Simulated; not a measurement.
# Sr4Pd4In2, r2SCAN: a self-consistent calculation at fixed positions

Program: an electronic-structure code (development build), plane waves with its own PAW datasets. The cell is strained, with displaced atoms. It was generated, and needn't be a real material.

## Input

Lengths are in Å, energies in eV and positions fractional. Keys for the starting density, mixing and convergence are left out.

```yaml
crystal:
  lattice:
    - [0.012285, 5.872664, 0.006418]
    - [5.093116, -2.925658, 0.008551]
    - [1.892224, -0.004584, -7.821094]
  atoms:
    - { symbol: Sr, position: [0.497132, 0.709125, 0.668845] }
    - { symbol: Sr, position: [0.807777, 0.315259, 0.815659] }
    - { symbol: Sr, position: [0.504386, 0.3082, 0.359816] }
    - { symbol: Sr, position: [0.248585, 0.7689, 0.146459] }
    - { symbol: Pd, position: [0.28625, 0.252505, 0.003102] }
    - { symbol: Pd, position: [0.005322, 0.749952, 0.506643] }
    - { symbol: Pd, position: [0.709986, 0.722548, 0.992672] }
    - { symbol: Pd, position: [0.983585, 0.27104, 0.494896] }
    - { symbol: In, position: [0.128046, 0.011513, 0.744334] }
    - { symbol: In, position: [0.844542, 0.954571, 0.265696] }
kpoints:
  mp_grid: { grid: [4, 4, 3], shift: [0.5, 0.0, 0.0] }
magnetization:
  spin_polarized: false
scf:
  occupations: { method: fermi_dirac, width: 0.06 }
  lower_state_search: "off"
hamiltonian:
  pseudopotentials: { kind: paw }
  xc: r2scan
basis:
  ecutwfc: 500
```

## Result

- Free energy: -53392.8305 eV per cell, -5339.2830 eV per atom (its zero depends on the PAW datasets)
- Energy extrapolated to zero smearing: -53392.8136 eV per cell
- Valence electrons: 138
- k-points at the start of the run: 24
- Spin: not polarised

Electrons near each atom are the smooth valence density's integral over a sphere (radii in Å: Sr 1.40, Pd 1.40, In 1.40). The spheres may overlap, only waves up to 11 Å⁻¹ are summed, and the values aren't ionic charges.

| Atom | Electrons |
|---|---|
| Sr 1 | 8.13 |
| Sr 2 | 8.13 |
| Sr 3 | 8.10 |
| Sr 4 | 8.13 |
| Pd 5 | 17.41 |
| Pd 6 | 17.51 |
| Pd 7 | 17.41 |
| Pd 8 | 17.41 |
| In 9 | 11.74 |
| In 10 | 11.69 |

Long-wave Fourier components of the smooth valence density, as its integral over the cell times exp(-iG·r), in electrons:

| h k l | d, Å | Re | Im |
|---|---|---|---|
| 0 0 1 | 7.825 | -2.59 | 2.59 |
| 1 0 0 | 5.063 | 24.8 | 1.72 |
| 1 -1 0 | 5.043 | 32.0 | -3.82 |
| 0 1 0 | 4.959 | 9.13 | 2.87 |
| 0 1 1 | 4.715 | 1.68 | -0.59 |
| 1 0 1 | 4.498 | -25.0 | -0.42 |
| 1 -1 -1 | 4.492 | 20.2 | -0.86 |
| 1 0 -1 | 4.041 | -31.6 | -5.77 |
| 1 -1 1 | 4.024 | 25.7 | -2.51 |
| 0 0 2 | 3.913 | 27.1 | 1.00 |
| 0 1 -1 | 3.807 | -2.06 | 3.54 |
| 0 1 2 | 3.493 | -0.32 | -4.00 |
| 1 -1 -2 | 3.289 | 7.74 | -6.08 |
| 1 0 2 | 3.288 | -1.02 | -1.19 |

This state isn't known to be the ground state.
